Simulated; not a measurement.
# O6Cr2, r2SCAN +U: a self-consistent calculation at fixed positions

Program: an electronic-structure code (development build), plane waves with its own PAW datasets. The cell is strained, with displaced atoms. It was generated, and needn't be a real material.

## Input

Lengths are in Å, energies in eV and positions fractional. Keys for the starting density, mixing and convergence are left out.

```yaml
crystal:
  lattice:
    - [2.43745742, 4.35620841, 0.00500298]
    - [2.43453327, -4.35457188, -0.00376499]
    - [-0.0014846, -0.0058846, -5.84291652]
  atoms:
    - { symbol: O, position: [0.15948069, 0.45043125, 0.75382682] }
    - { symbol: O, position: [0.48798801, 0.15356091, 0.25268019] }
    - { symbol: Cr, position: [0.91397048, 0.11208671, 0.76198448], spin: 3.0 }
    - { symbol: Cr, position: [0.10142885, 0.91035743, 0.25057832], spin: -3.0 }
    - { symbol: O, position: [0.86465267, 0.86865769, 0.99729652] }
    - { symbol: O, position: [0.90426886, 0.8749378, 0.48887821] }
    - { symbol: O, position: [0.71253239, 0.25687008, 0.73816983] }
    - { symbol: O, position: [0.21072939, 0.67166032, 0.2614577] }
kpoints:
  mp_grid: { grid: [4, 4, 3], shift: [0.0, 0.5, 0.5] }
magnetization:
  spin_polarized: true
scf:
  occupations: { method: cold, width: 0.0601 }
hamiltonian:
  pseudopotentials: { kind: paw }
  xc: r2scan
  hubbard:
    projectors: all-electron-ortho-atomic
    sites: [{ species: Cr, l: d, u_eff: 4.28 }]
basis:
  ecutwfc: 500
```

## Result

- Free energy: -10159.3344 eV per cell, -1269.9168 eV per atom (its zero depends on the PAW datasets)
- Energy extrapolated to zero smearing: -10159.3344 eV per cell
- Valence electrons: 64
- k-points at the start of the run: 24
- Spin: collinear
- Total spin moment of the cell: about 0.0 μB

Electrons near each atom are the smooth valence density's integral over a sphere (radii in Å: O 0.95, Cr 1.40). The spheres may overlap, only waves up to 11 Å⁻¹ are summed, and the values aren't ionic charges. The spin moments are the program's own, from other spheres that don't overlap.

| Atom | Electrons | Spin moment, μB |
|---|---|---|
| O 1 | 5.87 | 0.07 |
| O 2 | 5.57 | 0.45 |
| Cr 3 | 16.84 | -0.19 |
| Cr 4 | 16.46 | -0.66 |
| O 5 | 5.72 | 0.06 |
| O 6 | 5.74 | 0.07 |
| O 7 | 5.79 | 0.09 |
| O 8 | 5.72 | 0.29 |

Long-wave Fourier components of the smooth valence density, as the integral over the cell of the density times exp(-iG·r), in electrons:

| h k l | d, Å | Re | Im |
|---|---|---|---|
| 0 0 1 | 5.843 | 0.09 | -0.41 |
| 1 -1 0 | 4.355 | 3.85 | -0.37 |
| 1 0 0 | 4.253 | 23.4 | 1.30 |
| 0 1 0 | 4.251 | 20.0 | -0.12 |
| 1 -1 -1 | 3.495 | 26.0 | 1.42 |
| 1 -1 1 | 3.489 | -24.0 | 2.58 |
| 1 0 -1 | 3.441 | 16.3 | -4.16 |
| 0 1 1 | 3.438 | 18.8 | -6.49 |
| 0 1 -1 | 3.437 | -17.8 | 5.99 |
| 1 0 1 | 3.436 | -16.4 | 6.58 |
| 0 0 2 | 2.921 | -26.3 | 2.57 |
| 2 -1 0 | 2.495 | 8.15 | 11.3 |
| 1 -2 0 | 2.494 | 5.31 | -14.4 |
| 1 1 0 | 2.436 | 17.1 | 14.2 |

This state isn't known to be the ground state.
